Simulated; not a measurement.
# Sr2CuO2Cl2, r2SCAN with spin-orbit coupling: a self-consistent calculation at fixed positions

Program: an electronic-structure code (development build), plane waves with its own PAW datasets. The cell is strained, with displaced atoms. It was generated, and needn't be a real material.

## Input

Lengths are in Å, energies in eV and positions fractional. Keys for the starting density, mixing and convergence are left out.

```yaml
crystal:
  lattice:
    - [-0.127928, 3.888292, 0.022421]
    - [3.799583, -0.127928, 0.151746]
    - [1.537718, 1.836135, -7.496863]
  atoms:
    - { symbol: Sr, position: [0.389297, 0.418484, 0.214487] }
    - { symbol: Sr, position: [0.617052, 0.620774, 0.780755] }
    - { symbol: Cu, position: [0.999089, 0.992818, 0.995783], spin: 1, spin_axis: [0.19539, 0.2333, -0.95257] }
    - { symbol: O, position: [0.525733, 0.997305, 0.997438] }
    - { symbol: O, position: [0.033788, 0.502114, 0.989287] }
    - { symbol: Cl, position: [0.211154, 0.217593, 0.627776] }
    - { symbol: Cl, position: [0.805125, 0.830204, 0.361784] }
kpoints:
  mp_grid: { grid: [5, 5, 3], shift: [0.5, 0.0, 0.0] }
magnetization:
  noncollinear: true
  spin_orbit: true
scf:
  occupations: { method: cold, width: 0.0541 }
hamiltonian:
  pseudopotentials: { kind: paw_fr }
  xc: r2scan
basis:
  ecutwfc: 500
```

## Result

- Free energy: -17045.1105 eV per cell, -2435.0158 eV per atom (its zero depends on the PAW datasets)
- Energy extrapolated to zero smearing: -17045.1106 eV per cell
- Valence electrons: 65
- k-points at the start of the run: 75
- Spin: spinor wavefunctions
- Total spin moment of the cell: about (0.0, 0.0, 0.0) μB

Electrons near each atom are the smooth valence density's integral over a sphere (radii in Å: Sr 1.40, Cu 1.40, O 0.95, Cl 1.28). The spheres may overlap, only waves up to 11 Å⁻¹ are summed, and the values aren't ionic charges. The spin moments are the program's own, under a smooth weight round each atom that overlaps its neighbours', so an atom can show some of a neighbour's spin and they needn't add up to the total.

| Atom | Electrons | Spin moment (x, y, z), μB |
|---|---|---|
| Sr 1 | 8.16 | 0.00, 0.00, 0.00 |
| Sr 2 | 8.19 | 0.00, 0.00, 0.00 |
| Cu 3 | 19.41 | 0.01, 0.01, -0.03 |
| O 4 | 5.77 | 0.00, 0.00, -0.01 |
| O 5 | 5.76 | 0.00, 0.00, -0.01 |
| Cl 6 | 6.33 | 0.00, 0.00, 0.00 |
| Cl 7 | 6.33 | 0.00, 0.00, 0.00 |

Long-wave Fourier components of the smooth valence density, as the integral over the cell of the density times exp(-iG·r), in electrons:

| h k l | d, Å | Re | Im |
|---|---|---|---|
| 0 0 1 | 7.565 | 24.7 | 0.75 |
| 0 0 2 | 3.783 | 14.3 | 1.30 |
| 1 0 0 | 3.774 | 9.50 | -0.12 |
| 1 0 1 | 3.746 | 11.1 | 0.48 |
| 0 1 0 | 3.742 | 9.48 | 1.56 |
| 0 1 1 | 3.604 | 11.2 | 1.44 |
| 0 1 -1 | 3.150 | 11.9 | 1.42 |
| 1 0 -1 | 3.099 | 12.5 | -0.36 |
| 1 0 2 | 3.053 | 11.4 | 1.02 |
| 0 1 2 | 2.917 | 12.1 | 1.22 |
| 1 -1 0 | 2.805 | 20.4 | 2.60 |
| 1 -1 1 | 2.672 | 4.01 | 0.86 |
| 1 1 1 | 2.623 | 18.6 | 0.31 |
| 1 -1 -1 | 2.590 | 2.53 | 0.82 |

This state isn't known to be the ground state.
